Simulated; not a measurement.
# IO6, PBE: a self-consistent calculation at fixed positions

Program: an electronic-structure code (development build), plane waves with its own PAW datasets. The system is an isolated atom, molecule or cluster in a periodic box.

## Input

Lengths are in Å, energies in eV and positions fractional. Keys for the starting density, mixing and convergence are left out.

```yaml
crystal:
  lattice:
    - [10.883681, 0.0, 0.0]
    - [0.0, 10.808164, 0.0]
    - [0.0, 0.0, 11.185806]
  atoms:
    - { symbol: I, position: [0.503385712, 0.501471954, 0.504634524] }
    - { symbol: O, position: [0.470998012, 0.507738242, 0.362081557] }
    - { symbol: O, position: [0.627867254, 0.417576167, 0.463007047] }
    - { symbol: O, position: [0.536609074, 0.478345526, 0.637918443] }
    - { symbol: O, position: [0.372132746, 0.590610117, 0.535373078] }
    - { symbol: O, position: [0.415559745, 0.374732861, 0.505042932] }
    - { symbol: O, position: [0.591703502, 0.625267139, 0.491072069] }
kpoints:
  mp_grid: { grid: [1, 1, 1], shift: [0.0, 0.0, 0.0] }
magnetization:
  spin_polarized: true
scf:
  occupations: { method: gaussian, width: 0.1435 }
hamiltonian:
  pseudopotentials: { kind: paw }
  xc: pbe
basis:
  ecutwfc: 420
```

## Result

- Free energy: -10889.5622 eV per cell, -1555.6517 eV per atom (its zero depends on the PAW datasets)
- Energy extrapolated to zero smearing: -10889.5197 eV per cell
- Valence electrons: 53
- k-points at the start of the run: 1
- Spin: collinear
- Total spin moment of the cell: about 1.0 μB

Electrons near each atom are the smooth valence density's integral over a sphere (radii in Å: I 1.40, O 0.95). The spheres may overlap, only waves up to 11 Å⁻¹ are summed, and the values aren't ionic charges. The spin moments are the program's own, from other spheres that don't overlap.

| Atom | Electrons | Spin moment, μB |
|---|---|---|
| I 1 | 20.73 | 0.00 |
| O 2 | 5.76 | 0.28 |
| O 3 | 5.63 | 0.60 |
| O 4 | 5.96 | 0.10 |
| O 5 | 5.57 | -0.37 |
| O 6 | 5.69 | -0.02 |
| O 7 | 5.73 | 0.22 |

Long-wave Fourier components of the smooth valence density, as its integral over the cell times exp(-iG·r), in electrons:

| h k l | d, Å | Re | Im |
|---|---|---|---|
| 0 0 1 | 11.186 | -46.8 | 0.28 |
| 1 0 0 | 10.884 | -45.5 | 0.84 |
| 0 1 0 | 10.808 | -45.9 | -0.10 |
| 1 0 1 | 7.801 | 40.2 | -0.97 |
| 1 0 -1 | 7.801 | 39.5 | -0.43 |
| 0 1 1 | 7.773 | 39.9 | -0.33 |
| 0 1 -1 | 7.773 | 40.3 | 0.17 |
| 1 1 0 | 7.669 | 40.1 | -0.58 |
| 1 -1 0 | 7.669 | 39.7 | -1.12 |
| 1 1 1 | 6.325 | -34.7 | 1.04 |
| 1 1 -1 | 6.325 | -34.5 | 0.20 |
| 1 -1 1 | 6.325 | -34.3 | 0.88 |
| 1 -1 -1 | 6.325 | -34.8 | 0.75 |
| 0 0 2 | 5.593 | 32.7 | -0.46 |

This state isn't known to be the ground state.
